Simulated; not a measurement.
# O4V2, PBEsol: a self-consistent calculation at fixed positions

Program: an electronic-structure code (development build), plane waves with its own PAW datasets. The cell is a known structure type with other elements put in, at an estimated volume. It was generated, and needn't be a real material.

## Input

Lengths are in Å, energies in eV and positions fractional. Keys for the starting density, mixing and convergence are left out.

```yaml
crystal:
  lattice:
    - [4.580214, 0.0, 0.0]
    - [0.0, 4.580214, 0.0]
    - [0.0, 0.0, 2.953541]
  atoms:
    - { symbol: O, position: [0.3053, 0.3053, 0.0] }
    - { symbol: O, position: [0.1947, 0.8053, 0.5] }
    - { symbol: O, position: [0.6947, 0.6947, 0.0] }
    - { symbol: O, position: [0.8053, 0.1947, 0.5] }
    - { symbol: V, position: [0.0, 0.0, 0.0], spin: 2.0 }
    - { symbol: V, position: [0.5, 0.5, 0.5], spin: 2.0 }
kpoints:
  mp_grid: { grid: [4, 4, 6], shift: [0.5, 0.5, 0.5] }
magnetization:
  spin_polarized: true
scf:
  occupations: { method: fermi_dirac, width: 0.1098 }
hamiltonian:
  pseudopotentials: { kind: paw }
  xc: pbesol
basis:
  ecutwfc: 420
```

## Result

- Free energy: -8018.0944 eV per cell, -1336.3491 eV per atom (its zero depends on the PAW datasets)
- Energy extrapolated to zero smearing: -8018.0131 eV per cell
- Valence electrons: 50
- k-points at the start of the run: 9
- Spin: collinear
- Total spin moment of the cell: about 2.0 μB

Electrons near each atom are the smooth valence density's integral over a sphere (radii in Å: O 0.95, V 1.40). The spheres may overlap, only waves up to 11 Å⁻¹ are summed, and the values aren't ionic charges. The spin moments are the program's own, from other spheres that don't overlap.

| Atom | Electrons | Spin moment, μB |
|---|---|---|
| O 1 | 5.69 | -0.06 |
| O 2 | 5.69 | -0.06 |
| O 3 | 5.69 | -0.06 |
| O 4 | 5.69 | -0.06 |
| V 5 | 13.12 | 0.85 |
| V 6 | 13.12 | 0.85 |

Long-wave Fourier components of the smooth valence density, as its integral over the cell times exp(-iG·r), in electrons:

| h k l | d, Å | Re | Im |
|---|---|---|---|
| 1 1 0 | 3.239 | 19.3 | 0.00 |
| 1 -1 0 | 3.239 | 19.3 | 0.00 |
| 0 1 1 | 2.482 | 8.83 | 0.00 |
| 0 1 -1 | 2.482 | 8.83 | 0.00 |
| 1 0 1 | 2.482 | 8.83 | 0.00 |
| 1 0 -1 | 2.482 | 8.83 | 0.00 |
| 0 2 0 | 2.290 | 2.25 | 0.00 |
| 2 0 0 | 2.290 | 2.25 | 0.00 |
| 1 1 1 | 2.182 | -11.9 | 0.00 |
| 1 1 -1 | 2.182 | -11.9 | 0.00 |
| 1 -1 1 | 2.182 | 11.9 | 0.00 |
| 1 -1 -1 | 2.182 | 11.9 | 0.00 |
| 1 2 0 | 2.048 | 7.50 | 0.00 |
| 1 -2 0 | 2.048 | -7.50 | 0.00 |

This state isn't known to be the ground state.
